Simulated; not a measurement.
# Ti2Cl2O2, r2SCANh: a self-consistent calculation at fixed positions

Program: an electronic-structure code (development build), plane waves with its own PAW datasets. The cell is a known structure type with other elements put in, at an estimated volume. It was generated, and needn't be a real material.

## Input

Lengths are in Å, energies in eV and positions fractional. Keys for the starting density, mixing and convergence are left out.

```yaml
crystal:
  lattice:
    - [3.827255, 0.0, 0.0]
    - [0.0, 3.341255, 0.0]
    - [0.0, 0.0, 8.008886]
  atoms:
    - { symbol: Ti, position: [0.0, 0.5, 0.1148], spin: 1.0 }
    - { symbol: Ti, position: [0.5, 0.0, 0.8852], spin: -1.0 }
    - { symbol: Cl, position: [0.0, 0.0, 0.3279] }
    - { symbol: Cl, position: [0.5, 0.5, 0.6721] }
    - { symbol: O, position: [0.0, 0.0, 0.9542] }
    - { symbol: O, position: [0.5, 0.5, 0.0458] }
kpoints:
  mp_grid: { grid: [3, 3, 1], shift: [0, 0, 0] }
magnetization:
  spin_polarized: true
scf:
  occupations: { method: methfessel_paxton, width: 0.0581 }
hamiltonian:
  pseudopotentials: { kind: paw }
  xc: r2scanh
basis:
  ecutwfc: 500
```

## Result

The hybrid ran on the mesh above. Its free energy and density were then corrected to a 5×5×3 mesh, by adding the change that an r2SCAN run showed between the two meshes.

- Free energy: -8322.1979 eV per cell, -1387.0330 eV per atom (its zero depends on the PAW datasets)
- Valence electrons: 50
- k-points at the start of the run: 4
- Spin: collinear
- Total spin moment of the cell: about 0.0 μB

Electrons near each atom are the smooth valence density's integral over a sphere (radii in Å: Ti 1.40, Cl 1.28, O 0.95). The spheres may overlap, only waves up to 11 Å⁻¹ are summed, and the values aren't ionic charges. The spin moments are the program's own, from other spheres that don't overlap.

| Atom | Electrons | Spin moment, μB |
|---|---|---|
| Ti 1 | 11.30 | 0.70 |
| Ti 2 | 11.30 | -0.70 |
| Cl 3 | 6.30 | 0.01 |
| Cl 4 | 6.30 | -0.01 |
| O 5 | 5.83 | 0.04 |
| O 6 | 5.83 | -0.04 |

Long-wave Fourier components of the smooth valence density, as its integral over the cell times exp(-iG·r), in electrons:

| h k l | d, Å | Re | Im |
|---|---|---|---|
| 0 0 1 | 8.009 | 21.4 | 0.00 |
| 0 0 2 | 4.004 | 5.55 | 0.00 |
| 1 0 1 | 3.453 | 0.00 | -15.2 |
| 1 0 -1 | 3.453 | 0.00 | 15.2 |
| 0 1 1 | 3.084 | 0.00 | 5.75 |
| 0 1 -1 | 3.084 | 0.00 | -5.75 |
| 1 0 2 | 2.767 | 0.00 | -3.75 |
| 1 0 -2 | 2.767 | 0.00 | 3.75 |
| 0 0 3 | 2.670 | 3.98 | 0.00 |
| 0 1 2 | 2.566 | 0.00 | 21.3 |
| 0 1 -2 | 2.566 | 0.00 | -21.3 |
| 1 1 0 | 2.517 | 0.65 | 0.00 |
| 1 -1 0 | 2.517 | 0.65 | 0.00 |
| 1 1 1 | 2.401 | -3.81 | 0.00 |

This state isn't known to be the ground state. A hybrid can settle in a wrong state on a partly filled d or f shell, so these values are doubtful.
